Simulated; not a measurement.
# CaSnB2O6, a composed functional: a self-consistent calculation at fixed positions

Program: an electronic-structure code (development build), plane waves with its own PAW datasets. The cell matches entry 9009324 of the Crystallography Open Database, at 1.003 times its volume per atom.

## Input

Lengths are in Å, energies in eV and positions fractional. Keys for the starting density, mixing and convergence are left out.

```yaml
crystal:
  lattice:
    - [2.431741, 4.211897, 0.0]
    - [-2.431741, 4.211897, 0.0]
    - [-2.431741, 1.403962, 5.366048]
  atoms:
    - { symbol: Ca, position: [0.0, 0.0, 0.0] }
    - { symbol: Sn, position: [0.5, 0.0, 0.5] }
    - { symbol: B, position: [0.2395, 0.521, 0.7185] }
    - { symbol: B, position: [0.7605, 0.479, 0.2815] }
    - { symbol: O, position: [0.508, 0.219, 0.7251] }
    - { symbol: O, position: [0.273, 0.7829, 0.7251] }
    - { symbol: O, position: [0.9441, 0.5479, 0.7251] }
    - { symbol: O, position: [0.492, 0.781, 0.2749] }
    - { symbol: O, position: [0.727, 0.2171, 0.2749] }
    - { symbol: O, position: [0.0559, 0.4521, 0.2749] }
kpoints:
  mp_grid: { grid: [5, 5, 4], shift: [0.0, 0.0, 0.5] }
magnetization:
  spin_polarized: false
scf:
  occupations: { method: methfessel_paxton, width: 0.1316 }
  lower_state_search: "off"
hamiltonian:
  pseudopotentials: { kind: paw }
  xc:
    exchange: { pbe: { weight: 1.0, kappa: 1.288, mu: 0.1903 } }
    correlation: pbe
basis:
  ecutwfc: 420
```

## Result

- Free energy: -11533.2400 eV per cell, -1153.3240 eV per atom (its zero depends on the PAW datasets)
- Energy extrapolated to zero smearing: -11533.2400 eV per cell
- Valence electrons: 66
- k-points at the start of the run: 50
- Spin: not polarised

Electrons near each atom are the smooth valence density's integral over a sphere (radii in Å: Ca 1.40, Sn 1.40, B 1.15, O 0.95). The spheres may overlap, only waves up to 11 Å⁻¹ are summed, and the values aren't ionic charges.

| Atom | Electrons |
|---|---|
| Ca 1 | 8.52 |
| Sn 2 | 12.74 |
| B 3 | 5.32 |
| B 4 | 5.32 |
| O 5 | 5.91 |
| O 6 | 5.91 |
| O 7 | 5.91 |
| O 8 | 5.91 |
| O 9 | 5.91 |
| O 10 | 5.91 |

Long-wave Fourier components of the smooth valence density, as its integral over the cell times exp(-iG·r), in electrons:

| h k l | d, Å | Re | Im |
|---|---|---|---|
| 0 0 1 | 5.366 | -9.38 | 0.00 |
| 1 0 0 | 4.075 | -4.80 | 0.00 |
| 1 1 0 | 4.075 | -4.80 | 0.00 |
| 0 1 1 | 4.075 | -4.80 | 0.00 |
| 0 1 0 | 3.732 | 7.27 | 0.00 |
| 1 0 -1 | 3.732 | 7.27 | 0.00 |
| 1 1 1 | 3.732 | 7.27 | 0.00 |
| 1 1 -1 | 2.910 | 21.0 | 0.00 |
| 0 1 2 | 2.910 | 21.0 | 0.00 |
| 1 0 1 | 2.910 | 21.0 | 0.00 |
| 0 0 2 | 2.683 | -13.4 | 0.00 |
| 0 1 -1 | 2.558 | 1.49 | 0.00 |
| 1 0 -2 | 2.558 | 1.49 | 0.00 |
| 1 1 2 | 2.558 | 1.49 | 0.00 |

This state isn't known to be the ground state.
